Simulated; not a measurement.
# Ga4ErPt2, r2SCAN: a self-consistent calculation at fixed positions

Program: an electronic-structure code (development build), plane waves with its own PAW datasets. The cell is a known structure type with other elements put in, then strained and with its atoms displaced. It was generated, and needn't be a real material.

## Input

Lengths are in Å, energies in eV and positions fractional. Keys for the starting density, mixing and convergence are left out.

```yaml
crystal:
  lattice:
    - [0.024131, -0.053059, 5.102765]
    - [3.209309, -3.513754, 2.599912]
    - [3.332855, 3.661431, -2.56957]
  atoms:
    - { symbol: Ga, position: [0.311696, 0.013426, 0.640779] }
    - { symbol: Ga, position: [0.276969, 0.344731, 0.028624] }
    - { symbol: Ga, position: [0.680495, 0.062574, 0.389853] }
    - { symbol: Ga, position: [0.650119, 0.657873, 0.976652] }
    - { symbol: Er, position: [0.024336, 0.037817, 0.025907] }
    - { symbol: Pt, position: [0.740442, 0.532368, 0.498853] }
    - { symbol: Pt, position: [0.33227, 0.469917, 0.515489] }
kpoints:
  mp_grid: { grid: [5, 4, 4], shift: [0.5, 0.0, 0.5] }
magnetization:
  spin_polarized: false
scf:
  occupations: { method: fermi_dirac }
  lower_state_search: standard
hamiltonian:
  pseudopotentials: { kind: paw }
  xc: r2scan
basis:
  ecutwfc: 500
```

## Result

- Free energy: -52332.1364 eV per cell, -7476.0195 eV per atom (its zero depends on the PAW datasets)
- Energy extrapolated to zero smearing: -52331.9348 eV per cell
- Valence electrons: 110
- k-points at the start of the run: 40
- Spin: not polarised

Electrons near each atom are the smooth valence density's integral over a sphere (radii in Å: Ga 1.40, Er 1.40, Pt 1.40). The spheres may overlap, only waves up to 11 Å⁻¹ are summed, and the values aren't ionic charges.

| Atom | Electrons |
|---|---|
| Ga 1 | 12.28 |
| Ga 2 | 12.43 |
| Ga 3 | 12.60 |
| Ga 4 | 12.23 |
| Er 5 | 20.12 |
| Pt 6 | 17.22 |
| Pt 7 | 17.45 |

Long-wave Fourier components of the smooth valence density, as its integral over the cell times exp(-iG·r), in electrons:

| h k l | d, Å | Re | Im |
|---|---|---|---|
| 0 0 1 | 4.922 | -5.10 | -0.51 |
| 0 1 0 | 4.713 | -2.06 | -9.13 |
| 1 1 -1 | 4.186 | -8.83 | -5.90 |
| 1 0 0 | 4.107 | -6.93 | -2.94 |
| 1 1 0 | 4.042 | 1.68 | -8.56 |
| 1 0 -1 | 4.003 | 10.9 | -3.13 |
| 0 1 -1 | 3.558 | 20.6 | 1.27 |
| 0 1 1 | 3.269 | 9.89 | -1.84 |
| 1 1 -2 | 2.717 | 16.8 | -4.71 |
| 1 0 1 | 2.685 | 26.1 | -9.04 |
| 1 2 -1 | 2.656 | 15.1 | 2.17 |
| 1 -1 0 | 2.605 | 29.0 | 0.64 |
| 1 1 1 | 2.600 | 15.6 | -12.1 |
| 1 0 -2 | 2.598 | 23.3 | 5.72 |

This state isn't known to be the ground state.
